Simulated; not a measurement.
# Zn2Pd2, a composed functional: a self-consistent calculation at fixed positions

Program: an electronic-structure code (development build), plane waves with its own PAW datasets. The cell is strained, with displaced atoms. It was generated, and needn't be a real material.

## Input

Lengths are in Å, energies in eV and positions fractional. Keys for the starting density, mixing and convergence are left out.

```yaml
crystal:
  lattice:
    - [3.918365, -0.03921, -0.022946]
    - [-0.03921, 3.916208, 0.035278]
    - [-0.018726, 0.02879, 3.306883]
  atoms:
    - { symbol: Zn, position: [0.999583, 0.511261, 0.495654], spin: 0.0 }
    - { symbol: Zn, position: [0.524945, 0.996545, 0.503272], spin: 0.0 }
    - { symbol: Pd, position: [0.996061, 0.019309, 0.999665], spin: 1.0 }
    - { symbol: Pd, position: [0.499136, 0.496096, 0.007258], spin: 1.0 }
kpoints:
  mp_grid: { grid: [3, 3, 3], shift: [0, 0, 0] }
magnetization:
  spin_polarized: true
scf:
  occupations: { method: fermi_dirac, width: 0.0747 }
hamiltonian:
  pseudopotentials: { kind: paw }
  xc: { exchange: pbe, correlation: pbe, exx: { coeff: 0.073 } }
basis:
  ecutwfc: 420
```

## Result

The hybrid ran on the mesh above. Its free energy and density were then corrected to a 5×5×5 mesh, by adding the change that a PBE run showed between the two meshes.

- Free energy: -20586.5608 eV per cell, -5146.6402 eV per atom (its zero depends on the PAW datasets)
- Valence electrons: 60
- k-points at the start of the run: 14
- Spin: collinear, with every site's spin moment under 0.01 μB

Electrons near each atom are the smooth valence density's integral over a sphere (radii in Å: Zn 1.40, Pd 1.40). The spheres may overlap, only waves up to 11 Å⁻¹ are summed, and the values aren't ionic charges.

| Atom | Electrons |
|---|---|
| Zn 1 | 11.76 |
| Zn 2 | 11.77 |
| Pd 3 | 17.71 |
| Pd 4 | 17.72 |

Long-wave Fourier components of the smooth valence density, as its integral over the cell times exp(-iG·r), in electrons:

| h k l | d, Å | Re | Im |
|---|---|---|---|
| 1 0 0 | 3.918 | 0.11 | 1.80 |
| 0 1 0 | 3.915 | -0.08 | -1.13 |
| 0 0 1 | 3.306 | 7.31 | -0.61 |
| 1 -1 0 | 2.797 | 5.79 | 2.25 |
| 1 1 0 | 2.742 | 5.59 | 0.92 |
| 0 1 1 | 2.548 | -0.08 | -1.32 |
| 1 0 -1 | 2.541 | -0.06 | -1.13 |
| 1 0 1 | 2.513 | -0.11 | -0.89 |
| 0 1 -1 | 2.505 | -0.08 | -2.96 |
| 1 -1 -1 | 2.158 | 29.8 | 0.64 |
| 1 1 1 | 2.115 | 29.2 | -2.18 |
| 1 -1 1 | 2.114 | 29.0 | 0.01 |
| 1 1 -1 | 2.106 | 29.0 | -1.58 |
| 2 0 0 | 1.959 | 26.5 | -1.47 |

This state isn't known to be the ground state.
